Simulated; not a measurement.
# Pb2Cs2Cd4Br2, HSE06: a self-consistent calculation at fixed positions

Program: an electronic-structure code (development build), plane waves with its own PAW datasets. The cell is a known structure type with other elements put in, then strained and with its atoms displaced. It was generated, and needn't be a real material.

## Input

Lengths are in Å, energies in eV and positions fractional. Keys for the starting density, mixing and convergence are left out.

```yaml
crystal:
  lattice:
    - [5.475905, -0.006734, -0.002622]
    - [-0.018174, 14.756117, -0.003614]
    - [-0.200625, -0.000973, 4.974712]
  atoms:
    - { symbol: Pb, position: [0.011604, 0.011219, 0.492702] }
    - { symbol: Pb, position: [0.997992, 0.496132, 0.492137] }
    - { symbol: Cs, position: [0.332005, 0.249373, 0.480475] }
    - { symbol: Cs, position: [0.638251, 0.752334, 0.515717] }
    - { symbol: Cd, position: [0.062482, 0.161693, 0.998201] }
    - { symbol: Cd, position: [0.995342, 0.657349, 0.962364] }
    - { symbol: Cd, position: [0.025866, 0.854909, 0.987775] }
    - { symbol: Cd, position: [0.029428, 0.340366, 0.003655] }
    - { symbol: Br, position: [0.527141, 0.017677, 0.377872] }
    - { symbol: Br, position: [0.57136, 0.537165, 0.462794] }
kpoints:
  mp_grid: { grid: [2, 1, 2], shift: [0, 0, 0] }
magnetization:
  spin_polarized: false
scf:
  occupations: { method: gaussian, width: 0.0678 }
hamiltonian:
  pseudopotentials: { kind: paw }
  xc: hse06
basis:
  ecutwfc: 420
```

## Result

The hybrid ran on the mesh above. Its free energy and density were then corrected to a 4×2×4 mesh, by adding the change that a PBE run showed between the two meshes.

- Free energy: -73773.5479 eV per cell, -7377.3548 eV per atom (its zero depends on the PAW datasets)
- Valence electrons: 140
- k-points at the start of the run: 4
- Spin: not polarised

Electrons near each atom are the smooth valence density's integral over a sphere (radii in Å: Pb 1.40, Cs 1.40, Cd 1.40, Br 1.40). The spheres may overlap, only waves up to 11 Å⁻¹ are summed, and the values aren't ionic charges.

| Atom | Electrons |
|---|---|
| Pb 1 | 11.96 |
| Pb 2 | 12.06 |
| Cs 3 | 6.74 |
| Cs 4 | 6.71 |
| Cd 5 | 18.76 |
| Cd 6 | 18.67 |
| Cd 7 | 18.65 |
| Cd 8 | 18.74 |
| Br 9 | 6.14 |
| Br 10 | 6.26 |

Long-wave Fourier components of the smooth valence density, as its integral over the cell times exp(-iG·r), in electrons:

| h k l | d, Å | Re | Im |
|---|---|---|---|
| 0 1 0 | 14.756 | 1.30 | -1.80 |
| 0 2 0 | 7.378 | -6.26 | -3.99 |
| 1 0 0 | 5.471 | 73.6 | -10.4 |
| 1 -1 0 | 5.134 | 16.2 | -3.53 |
| 1 1 0 | 5.126 | -17.1 | -8.31 |
| 0 0 1 | 4.975 | 25.8 | -0.83 |
| 0 3 0 | 4.919 | 1.45 | 4.47 |
| 0 1 -1 | 4.715 | 7.96 | 1.97 |
| 0 1 1 | 4.713 | -3.70 | -4.71 |
| 1 -2 0 | 4.400 | -7.46 | 3.39 |
| 1 2 0 | 4.390 | -5.60 | 10.7 |
| 0 2 -1 | 4.126 | -42.1 | 11.2 |
| 0 2 1 | 4.124 | -39.0 | -1.68 |
| 1 0 -1 | 3.758 | 52.1 | -19.2 |

This state isn't known to be the ground state.
